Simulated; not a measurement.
# Fe2N2, PBE with spin-orbit coupling: a self-consistent calculation at fixed positions

Program: an electronic-structure code (development build), plane waves with its own PAW datasets. The cell is a known structure type with other elements put in, at an estimated volume. It was generated, and needn't be a real material.

## Input

Lengths are in Å, energies in eV and positions fractional. Keys for the starting density, mixing and convergence are left out.

```yaml
crystal:
  lattice:
    - [1.497895, 2.594426, 0.0]
    - [-1.497895, 2.594426, 0.0]
    - [0.0, 0.0, 4.891859]
  atoms:
    - { symbol: Fe, position: [0.3333, 0.3334, 0.0], spin: 4, spin_axis: [0.5, 0.86603, 0.0] }
    - { symbol: Fe, position: [0.6666, 0.6667, 0.5], spin: 4, spin_axis: [0.5, 0.86603, 0.0] }
    - { symbol: "N", position: [0.3333, 0.3334, 0.382] }
    - { symbol: "N", position: [0.6666, 0.6667, 0.882] }
kpoints:
  mp_grid: { grid: [7, 7, 4], shift: [0.0, 0.0, 0.0] }
magnetization:
  noncollinear: true
  spin_orbit: true
scf:
  occupations: { method: gaussian, width: 0.0967 }
hamiltonian:
  pseudopotentials: { kind: paw_fr }
  xc: pbe
basis:
  ecutwfc: 420
```

## Result

- Free energy: -9729.4177 eV per cell, -2432.3544 eV per atom (its zero depends on the PAW datasets)
- Energy extrapolated to zero smearing: -9729.4123 eV per cell
- Valence electrons: 42
- k-points at the start of the run: 147
- Spin: spinor wavefunctions, with every site's spin moment under 0.01 μB

Electrons near each atom are the smooth valence density's integral over a sphere (radii in Å: Fe 1.40, N 1.02). The spheres may overlap, only waves up to 11 Å⁻¹ are summed, and the values aren't ionic charges.

| Atom | Electrons |
|---|---|
| Fe 1 | 17.07 |
| Fe 2 | 17.07 |
| N 3 | 5.13 |
| N 4 | 5.13 |

Long-wave Fourier components of the smooth valence density, as the integral over the cell of the density times exp(-iG·r), in electrons:

| h k l | d, Å | Re | Im |
|---|---|---|---|
| 0 1 0 | 2.594 | -13.4 | 0.00 |
| 1 0 0 | 2.594 | -13.4 | 0.00 |
| 1 1 0 | 2.594 | -13.4 | 0.00 |
| 0 0 2 | 2.446 | 20.5 | 5.55 |
| 0 1 1 | 2.292 | -2.99 | -13.2 |
| 0 1 -1 | 2.292 | 2.98 | -13.2 |
| 1 0 1 | 2.292 | -2.98 | -13.2 |
| 1 0 -1 | 2.292 | 2.99 | -13.2 |
| 1 1 1 | 2.292 | 2.99 | 13.2 |
| 1 1 -1 | 2.292 | -2.99 | 13.2 |
| 0 1 2 | 1.780 | -7.61 | -1.57 |
| 0 1 -2 | 1.780 | -7.61 | 1.58 |
| 1 0 2 | 1.780 | -7.61 | -1.58 |
| 1 0 -2 | 1.780 | -7.61 | 1.57 |

This state isn't known to be the ground state.
